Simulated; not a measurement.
# Hg2Yb, PBE: a self-consistent calculation at fixed positions

Program: an electronic-structure code (development build), plane waves with its own PAW datasets. The cell is a known structure type with other elements put in, then strained and with its atoms displaced. It was generated, and needn't be a real material.

## Input

Lengths are in Å, energies in eV and positions fractional. Keys for the starting density, mixing and convergence are left out.

```yaml
crystal:
  lattice:
    - [5.039101, 0.021697, -0.011178]
    - [-2.500761, 4.359884, 0.003989]
    - [-0.007307, -0.001208, 3.290017]
  atoms:
    - { symbol: Hg, position: [0.342374, 0.661083, 0.474155] }
    - { symbol: Hg, position: [0.650122, 0.330306, 0.565201] }
    - { symbol: Yb, position: [0.986556, 0.001515, 0.038873] }
kpoints:
  mp_grid: { grid: [4, 4, 6], shift: [0.5, 0.5, 0.0] }
magnetization:
  spin_polarized: false
scf:
  occupations: { method: fermi_dirac }
  lower_state_search: "off"
hamiltonian:
  pseudopotentials: { kind: paw }
  xc: pbe
basis:
  ecutwfc: 420
```

## Result

- Free energy: -41423.0997 eV per cell, -13807.6999 eV per atom (its zero depends on the PAW datasets)
- Energy extrapolated to zero smearing: -41423.0476 eV per cell
- Valence electrons: 64
- k-points at the start of the run: 48
- Spin: not polarised

Electrons near each atom are the smooth valence density's integral over a sphere (radii in Å: Hg 1.40, Yb 1.40). The spheres may overlap, only waves up to 11 Å⁻¹ are summed, and the values aren't ionic charges.

| Atom | Electrons |
|---|---|
| Hg 1 | 18.65 |
| Hg 2 | 18.64 |
| Yb 3 | 22.02 |

Long-wave Fourier components of the smooth valence density, as the integral over the cell of the density times exp(-iG·r), in electrons:

| h k l | d, Å | Re | Im |
|---|---|---|---|
| 1 0 0 | 4.382 | 1.52 | 1.23 |
| 0 1 0 | 4.371 | 3.51 | -0.62 |
| 1 -1 0 | 4.349 | 6.10 | 1.89 |
| 0 0 1 | 3.290 | -8.85 | -1.00 |
| 1 0 -1 | 2.636 | 31.3 | 7.40 |
| 0 1 -1 | 2.629 | 20.0 | 4.32 |
| 1 -1 -1 | 2.628 | 17.5 | 5.41 |
| 0 1 1 | 2.628 | 30.6 | -5.34 |
| 1 0 1 | 2.626 | 21.7 | -3.09 |
| 1 -1 1 | 2.619 | 29.3 | -4.10 |
| 1 1 0 | 2.532 | 35.7 | 2.17 |
| 2 -1 0 | 2.519 | 35.1 | 3.01 |
| 1 -2 0 | 2.513 | 35.4 | 0.87 |
| 2 0 0 | 2.191 | 6.64 | 1.90 |

This state isn't known to be the ground state.
